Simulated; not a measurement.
# K2OsO2Cl4, PBE: a self-consistent calculation at fixed positions

Program: an electronic-structure code (development build), plane waves with its own PAW datasets. The cell is disordered. It was generated, and needn't be a real material.

## Input

Lengths are in Å, energies in eV and positions fractional. Keys for the starting density, mixing and convergence are left out.

```yaml
crystal:
  lattice:
    - [6.223317, -0.80647, -0.911472]
    - [0.417676, 6.64806, -0.287004]
    - [0.190224, 0.787879, 5.369885]
  atoms:
    - { symbol: K, position: [0.714972, 0.80667, 0.911079] }
    - { symbol: K, position: [0.228974, 0.113444, 0.548616] }
    - { symbol: Os, position: [0.443483, 0.590537, 0.40229] }
    - { symbol: O, position: [0.085479, 0.536946, 0.094402] }
    - { symbol: O, position: [0.319603, 0.426392, 0.92121] }
    - { symbol: Cl, position: [0.845728, 0.439326, 0.373049] }
    - { symbol: Cl, position: [0.722691, 0.068665, 0.377488] }
    - { symbol: Cl, position: [0.828965, 0.335505, 0.837264] }
    - { symbol: Cl, position: [0.215181, 0.867254, 0.074706] }
kpoints:
  mp_grid: { grid: [3, 3, 4], shift: [0.0, 0.5, 0.0] }
magnetization:
  spin_polarized: false
scf:
  occupations: { method: fermi_dirac }
  lower_state_search: "off"
hamiltonian:
  pseudopotentials: { kind: paw }
  xc: pbe
basis:
  ecutwfc: 420
```

## Result

- Free energy: -19903.4835 eV per cell, -2211.4982 eV per atom (its zero depends on the PAW datasets)
- Energy extrapolated to zero smearing: -19903.2417 eV per cell
- Valence electrons: 74
- k-points at the start of the run: 19
- Spin: not polarised

Electrons near each atom are the smooth valence density's integral over a sphere (radii in Å: K 1.40, Os 1.40, O 0.95, Cl 1.28). The spheres may overlap, only waves up to 11 Å⁻¹ are summed, and the values aren't ionic charges.

| Atom | Electrons |
|---|---|
| K 1 | 7.82 |
| K 2 | 7.81 |
| Os 3 | 14.05 |
| O 4 | 5.21 |
| O 5 | 5.19 |
| Cl 6 | 6.03 |
| Cl 7 | 6.13 |
| Cl 8 | 6.04 |
| Cl 9 | 6.11 |

Long-wave Fourier components of the smooth valence density, as its integral over the cell times exp(-iG·r), in electrons:

| h k l | d, Å | Re | Im |
|---|---|---|---|
| 0 1 0 | 6.624 | -12.9 | 2.86 |
| 1 0 0 | 6.284 | -4.69 | -2.58 |
| 0 0 1 | 5.362 | -1.97 | -7.73 |
| 1 -1 0 | 4.669 | 1.66 | 10.9 |
| 1 1 0 | 4.456 | 4.99 | -5.07 |
| 0 1 1 | 4.382 | 4.82 | 12.0 |
| 1 0 -1 | 4.346 | 12.2 | -2.63 |
| 0 1 -1 | 3.981 | -7.25 | 1.35 |
| 1 0 1 | 3.855 | 6.57 | 2.43 |
| 1 -1 -1 | 3.835 | -9.20 | -7.56 |
| 1 1 -1 | 3.461 | -9.92 | 17.6 |
| 1 1 1 | 3.394 | -7.11 | 2.25 |
| 0 2 0 | 3.312 | 10.8 | -2.10 |
| 1 -1 1 | 3.273 | -2.68 | 5.09 |

This state isn't known to be the ground state.
